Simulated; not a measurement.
# SrSnF3, PBE with spin-orbit coupling: a self-consistent calculation at fixed positions

Program: an electronic-structure code (development build), plane waves with its own PAW datasets. The cell is a known structure type with other elements put in, then strained and with its atoms displaced. It was generated, and needn't be a real material.

## Input

Lengths are in Å, energies in eV and positions fractional. Keys for the starting density, mixing and convergence are left out.

```yaml
crystal:
  lattice:
    - [4.229725, -0.174966, 0.025454]
    - [-0.174966, 4.015018, -0.021735]
    - [0.025454, -0.021735, 4.046906]
  atoms:
    - { symbol: Sr, position: [0.973457, 0.964996, 0.062523] }
    - { symbol: Sn, position: [0.475204, 0.490635, 0.524119] }
    - { symbol: F, position: [0.967024, 0.457933, 0.542441] }
    - { symbol: F, position: [0.498723, 0.995221, 0.480664] }
    - { symbol: F, position: [0.516273, 0.494774, 0.98328] }
kpoints:
  mp_grid: { grid: [4, 5, 5], shift: [0.0, 0.5, 0.0] }
magnetization:
  noncollinear: true
  spin_orbit: true
scf:
  occupations: { method: fermi_dirac }
hamiltonian:
  pseudopotentials: { kind: paw_fr }
  xc: pbe
basis:
  ecutwfc: 420
```

## Result

- Free energy: -11994.2281 eV per cell, -2398.8456 eV per atom (its zero depends on the PAW datasets)
- Energy extrapolated to zero smearing: -11994.1818 eV per cell
- Valence electrons: 45
- k-points at the start of the run: 51
- Spin: spinor wavefunctions, with every site's spin moment under 0.01 μB

Electrons near each atom are the smooth valence density's integral over a sphere (radii in Å: Sr 1.40, Sn 1.40, F 0.96). The spheres may overlap, only waves up to 11 Å⁻¹ are summed, and the values aren't ionic charges.

| Atom | Electrons |
|---|---|
| Sr 1 | 8.15 |
| Sn 2 | 13.10 |
| F 3 | 6.78 |
| F 4 | 6.83 |
| F 5 | 6.85 |

Long-wave Fourier components of the smooth valence density, as its integral over the cell times exp(-iG·r), in electrons:

| h k l | d, Å | Re | Im |
|---|---|---|---|
| 1 0 0 | 4.218 | -10.0 | 1.28 |
| 0 0 1 | 4.046 | -10.2 | 0.56 |
| 0 1 0 | 4.004 | -9.88 | -0.83 |
| 1 -1 0 | 3.035 | 7.49 | 0.30 |
| 1 0 1 | 2.937 | 7.00 | 0.10 |
| 1 0 -1 | 2.903 | 6.66 | 2.79 |
| 0 1 -1 | 2.861 | 5.21 | 7.62 |
| 0 1 1 | 2.832 | 6.80 | -2.94 |
| 1 1 0 | 2.788 | 6.68 | 0.30 |
| 1 -1 1 | 2.447 | 10.6 | -2.38 |
| 1 -1 -1 | 2.410 | 10.7 | -1.31 |
| 1 1 1 | 2.297 | 10.4 | 1.38 |
| 1 1 -1 | 2.295 | 8.77 | 1.84 |
| 2 0 0 | 2.109 | 20.0 | 3.53 |

This state isn't known to be the ground state.
